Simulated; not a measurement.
# DyPd3B, PBE +U: a self-consistent calculation at fixed positions

Program: an electronic-structure code (development build), plane waves with its own PAW datasets. The cell matches entry 1511090 of the Crystallography Open Database, at 0.963 times its volume per atom.

## Input

Lengths are in Å, energies in eV and positions fractional. Keys for the starting density, mixing and convergence are left out.

```yaml
crystal:
  lattice:
    - [4.0802759, 0.0, 0.0]
    - [0.0, 4.0802759, 0.0]
    - [0.0, 0.0, 4.0802759]
  atoms:
    - { symbol: Dy, position: [0.0, 0.0, 0.0], spin: 5.0 }
    - { symbol: Pd, position: [0.0, 0.5, 0.5], spin: 1.0 }
    - { symbol: Pd, position: [0.5, 0.0, 0.5], spin: 1.0 }
    - { symbol: Pd, position: [0.5, 0.5, 0.0], spin: 1.0 }
    - { symbol: B, position: [0.5, 0.5, 0.5] }
kpoints:
  mp_grid: { grid: [5, 5, 5], shift: [0.0, 0.0, 0.0] }
magnetization:
  spin_polarized: true
scf:
  occupations: { method: fermi_dirac }
hamiltonian:
  pseudopotentials: { kind: paw }
  xc: pbe
  hubbard:
    projectors: all-electron-ortho-atomic
    sites: [{ species: Dy, l: f, u_eff: 7.13 }]
basis:
  ecutwfc: 420
```

## Result

- Free energy: -31681.0022 eV per cell, -6336.2004 eV per atom (its zero depends on the PAW datasets)
- Energy extrapolated to zero smearing: -31680.9497 eV per cell
- Valence electrons: 77
- k-points at the start of the run: 63 (the crystal's symmetry wasn't imposed)
- Spin: collinear
- Total spin moment of the cell: about 5.2 μB

Electrons near each atom are the smooth valence density's integral over a sphere (radii in Å: Dy 1.40, Pd 1.40, B 1.15). The spheres may overlap, only waves up to 11 Å⁻¹ are summed, and the values aren't ionic charges. The spin moments are the program's own, from other spheres that don't overlap.

| Atom | Electrons | Spin moment, μB |
|---|---|---|
| Dy 1 | 17.92 | 5.04 |
| Pd 2 | 17.81 | 0.00 |
| Pd 3 | 17.81 | 0.00 |
| Pd 4 | 17.81 | 0.00 |
| B 5 | 3.63 | 0.00 |

Eigenvalues of the Hubbard occupation matrices (spin up; spin down):

- Dy 1 4f: 1.00 1.00 1.00 1.00 1.00 1.00 1.00; 0.00 0.01 0.01 0.01 0.01 1.00 1.00

Long-wave Fourier components of the smooth valence density, as its integral over the cell times exp(-iG·r), in electrons:

| h k l | d, Å | Re | Im |
|---|---|---|---|
| 0 0 1 | 4.080 | -1.02 | 0.00 |
| 0 1 0 | 4.080 | -1.02 | 0.00 |
| 1 0 0 | 4.080 | -1.02 | 0.00 |
| 0 1 1 | 2.885 | 2.10 | 0.00 |
| 0 1 -1 | 2.885 | 2.10 | 0.00 |
| 1 0 1 | 2.885 | 2.10 | 0.00 |
| 1 0 -1 | 2.885 | 2.10 | 0.00 |
| 1 1 0 | 2.885 | 2.12 | 0.00 |
| 1 -1 0 | 2.885 | 2.10 | 0.00 |
| 1 1 1 | 2.356 | 36.8 | 0.00 |
| 1 1 -1 | 2.356 | 36.8 | 0.00 |
| 1 -1 1 | 2.356 | 36.8 | 0.00 |
| 1 -1 -1 | 2.356 | 36.8 | 0.00 |
| 0 0 2 | 2.040 | 32.0 | 0.00 |

This state isn't known to be the ground state. An open f shell has many self-consistent states, and a run often ends in a higher one.
